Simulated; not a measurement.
# CrS2Li, r2SCAN with spin-orbit coupling: a self-consistent calculation at fixed positions

Program: an electronic-structure code (development build), plane waves with its own PAW datasets. The cell is strained, with displaced atoms. It was generated, and needn't be a real material.

## Input

Lengths are in Å, energies in eV and positions fractional. Keys for the starting density, mixing and convergence are left out.

```yaml
crystal:
  lattice:
    - [1.721094, 2.967565, 0.002756]
    - [-1.691044, 2.950216, 0.0053]
    - [-0.004431, 0.008102, 5.951772]
  atoms:
    - { symbol: Cr, position: [0.959154, 0.045194, 0.009284], spin: 3, spin_axis: [0.5017, 0.86504, 0.0008] }
    - { symbol: S, position: [0.335791, 0.329514, 0.223951] }
    - { symbol: S, position: [0.670077, 0.655799, 0.783095] }
    - { symbol: Li, position: [0.001013, 0.00284, 0.516525] }
kpoints:
  mp_grid: { grid: [6, 6, 3], shift: [0.5, 0.0, 0.0] }
magnetization:
  noncollinear: true
  spin_orbit: true
scf:
  occupations: { method: cold, width: 0.0435 }
hamiltonian:
  pseudopotentials: { kind: paw_fr }
  xc: r2scan
basis:
  ecutwfc: 500
```

## Result

- Free energy: -5402.8160 eV per cell, -1350.7040 eV per atom (its zero depends on the PAW datasets)
- Energy extrapolated to zero smearing: -5402.8160 eV per cell
- Valence electrons: 29
- k-points at the start of the run: 108
- Spin: spinor wavefunctions
- Total spin moment of the cell: about (1.5, 2.6, 0.0) μB

Electrons near each atom are the smooth valence density's integral over a sphere (radii in Å: Cr 1.40, S 1.32, Li 1.40). The spheres may overlap, only waves up to 11 Å⁻¹ are summed, and the values aren't ionic charges. The spin moments are the program's own, under a smooth weight round each atom that overlaps its neighbours', so an atom can show some of a neighbour's spin and they needn't add up to the total.

| Atom | Electrons | Spin moment (x, y, z), μB |
|---|---|---|
| Cr 1 | 13.63 | 1.32, 2.27, 0.00 |
| S 2 | 5.57 | 0.04, 0.06, 0.00 |
| S 3 | 5.56 | 0.04, 0.06, 0.00 |
| Li 4 | 2.79 | 0.01, 0.01, 0.00 |

Long-wave Fourier components of the smooth valence density, as the integral over the cell of the density times exp(-iG·r), in electrons:

| h k l | d, Å | Re | Im |
|---|---|---|---|
| 0 0 1 | 5.952 | 11.7 | -0.49 |
| 0 0 2 | 2.976 | 6.11 | -1.26 |
| 1 0 0 | 2.969 | 8.20 | 2.40 |
| 1 1 0 | 2.959 | 8.57 | -0.37 |
| 0 1 0 | 2.943 | 7.99 | -2.76 |
| 1 0 1 | 2.657 | 2.72 | 2.08 |
| 1 0 -1 | 2.657 | 9.65 | 2.51 |
| 1 1 1 | 2.652 | 10.1 | -0.49 |
| 1 1 -1 | 2.647 | 2.88 | -0.07 |
| 0 1 1 | 2.641 | 2.45 | -2.80 |
| 0 1 -1 | 2.635 | 9.66 | -1.86 |
| 1 0 2 | 2.102 | 8.65 | 0.65 |
| 1 0 -2 | 2.102 | 9.55 | 2.91 |
| 1 1 2 | 2.101 | 9.93 | -1.39 |

This state isn't known to be the ground state.
